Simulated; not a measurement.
# F5Be2K, PBE: a self-consistent calculation at fixed positions

Program: an electronic-structure code (development build), plane waves with its own PAW datasets. The cell is a known structure type with other elements put in, then strained and with its atoms displaced. It was generated, and needn't be a real material.

## Input

Lengths are in Å, energies in eV and positions fractional. Keys for the starting density, mixing and convergence are left out.

```yaml
crystal:
  lattice:
    - [3.894655, 2.317571, -0.041526]
    - [3.941297, -2.33538, -0.012857]
    - [0.146659, 0.003356, -5.971852]
  atoms:
    - { symbol: F, position: [0.327922, 0.317412, 0.197392] }
    - { symbol: F, position: [0.57184, 0.902249, 0.477247] }
    - { symbol: Be, position: [0.696063, 0.611041, 0.587012] }
    - { symbol: F, position: [0.673343, 0.678001, 0.826552] }
    - { symbol: F, position: [0.029783, 0.366694, 0.525802] }
    - { symbol: Be, position: [0.347155, 0.271286, 0.421252] }
    - { symbol: F, position: [0.47652, 0.472117, 0.530448] }
    - { symbol: K, position: [0.988745, 0.013019, 0.005717] }
kpoints:
  mp_grid: { grid: [5, 5, 3], shift: [0.5, 0.5, 0.0] }
magnetization:
  spin_polarized: false
scf:
  occupations: { method: fermi_dirac }
  lower_state_search: "off"
hamiltonian:
  pseudopotentials: { kind: paw }
  xc: pbe
basis:
  ecutwfc: 420
```

## Result

- Free energy: -5774.7284 eV per cell, -721.8410 eV per atom (its zero depends on the PAW datasets)
- Energy extrapolated to zero smearing: -5774.7284 eV per cell
- Valence electrons: 48
- k-points at the start of the run: 38
- Spin: not polarised

Electrons near each atom are the smooth valence density's integral over a sphere (radii in Å: F 0.96, Be 1.31, K 1.40). The spheres may overlap, only waves up to 11 Å⁻¹ are summed, and the values aren't ionic charges.

| Atom | Electrons |
|---|---|
| F 1 | 6.85 |
| F 2 | 6.94 |
| Be 3 | 9.05 |
| F 4 | 6.80 |
| F 5 | 6.94 |
| Be 6 | 8.52 |
| F 7 | 6.91 |
| K 8 | 7.79 |

Long-wave Fourier components of the smooth valence density, as the integral over the cell of the density times exp(-iG·r), in electrons:

| h k l | d, Å | Re | Im |
|---|---|---|---|
| 0 0 1 | 5.971 | -9.21 | 0.81 |
| 0 1 0 | 4.022 | -5.07 | -2.97 |
| 1 0 0 | 3.978 | -6.03 | 1.21 |
| 1 1 0 | 3.916 | -7.37 | -3.13 |
| 0 1 1 | 3.352 | -0.10 | -0.41 |
| 1 0 1 | 3.345 | -0.30 | 1.10 |
| 1 1 1 | 3.323 | 17.2 | 3.30 |
| 0 1 -1 | 3.320 | 17.6 | 5.16 |
| 1 0 -1 | 3.278 | 18.2 | -0.18 |
| 1 1 -1 | 3.228 | -1.05 | 0.65 |
| 0 0 2 | 2.985 | 13.6 | -1.50 |
| 1 0 2 | 2.413 | -3.94 | 0.01 |
| 1 1 2 | 2.411 | 8.86 | -5.71 |
| 0 1 2 | 2.409 | -5.14 | 2.34 |

This state isn't known to be the ground state.
